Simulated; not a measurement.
# Rb2B2H8, PBE: a self-consistent calculation at fixed positions

Program: an electronic-structure code (development build), plane waves with its own PAW datasets. The cell is a slab in vacuum. It was generated, and needn't be a real material.

## Input

Lengths are in Å, energies in eV and positions fractional. Keys for the starting density, mixing and convergence are left out.

```yaml
crystal:
  lattice:
    - [5.647989, 0.0, 0.0]
    - [0.007081, 4.063017, 0.0]
    - [0.0, 0.0, 16.92216]
  atoms:
    - { symbol: Rb, position: [0.244769, 0.341303, 0.188728] }
    - { symbol: Rb, position: [0.761734, 0.68045, 0.021007] }
    - { symbol: B, position: [0.754428, 0.029671, 0.188378] }
    - { symbol: B, position: [0.242232, 0.018874, 0.030723] }
    - { symbol: H, position: [0.7469, 0.184133, 0.251292] }
    - { symbol: H, position: [0.418248, 0.155182, 0.025462] }
    - { symbol: H, position: [0.73052, 0.171009, 0.137482] }
    - { symbol: H, position: [0.066675, 0.185824, 0.0235] }
    - { symbol: H, position: [0.280321, 0.842222, 0.093101] }
    - { symbol: H, position: [0.554754, 0.828392, 0.196019] }
    - { symbol: H, position: [0.240434, 0.845555, 0.28949] }
    - { symbol: H, position: [0.942376, 0.843516, 0.195306] }
kpoints:
  mp_grid: { grid: [3, 5, 1], shift: [0.5, 0.5, 0.0] }
magnetization:
  spin_polarized: false
scf:
  occupations: { method: fermi_dirac }
  lower_state_search: "off"
hamiltonian:
  pseudopotentials: { kind: paw }
  xc: pbe
basis:
  ecutwfc: 420
```

## Result

- Free energy: -6971.4357 eV per cell, -580.9530 eV per atom (its zero depends on the PAW datasets)
- Energy extrapolated to zero smearing: -6971.3508 eV per cell
- Valence electrons: 32
- k-points at the start of the run: 8
- Spin: not polarised

Electrons near each atom are the smooth valence density's integral over a sphere (radii in Å: Rb 1.40, B 1.15, H 0.66). The spheres may overlap, only waves up to 11 Å⁻¹ are summed, and the values aren't ionic charges.

| Atom | Electrons |
|---|---|
| Rb 1 | 7.50 |
| Rb 2 | 7.46 |
| B 3 | 3.51 |
| B 4 | 3.20 |
| H 5 | 0.75 |
| H 6 | 0.84 |
| H 7 | 0.93 |
| H 8 | 0.79 |
| H 9 | 0.73 |
| H 10 | 0.67 |
| H 11 | 0.50 |
| H 12 | 0.72 |

Long-wave Fourier components of the smooth valence density, as its integral over the cell times exp(-iG·r), in electrons:

| h k l | d, Å | Re | Im |
|---|---|---|---|
| 0 0 1 | 16.922 | 19.6 | -18.1 |
| 0 0 2 | 8.461 | 1.14 | -13.8 |
| 1 0 0 | 5.648 | 0.69 | -0.25 |
| 0 0 3 | 5.641 | -0.44 | 0.11 |
| 1 0 1 | 5.357 | -2.26 | 1.86 |
| 1 0 -1 | 5.357 | 3.30 | 2.25 |
| 1 0 2 | 4.697 | -0.95 | 4.84 |
| 1 0 -2 | 4.697 | 1.60 | 4.98 |
| 0 0 4 | 4.231 | 8.36 | 3.23 |
| 0 1 0 | 4.063 | 1.91 | -0.34 |
| 1 0 3 | 3.991 | 1.74 | 4.54 |
| 1 0 -3 | 3.991 | -0.91 | 4.36 |
| 0 1 1 | 3.951 | -2.36 | 0.46 |
| 0 1 -1 | 3.951 | 3.96 | 3.22 |

This state isn't known to be the ground state.
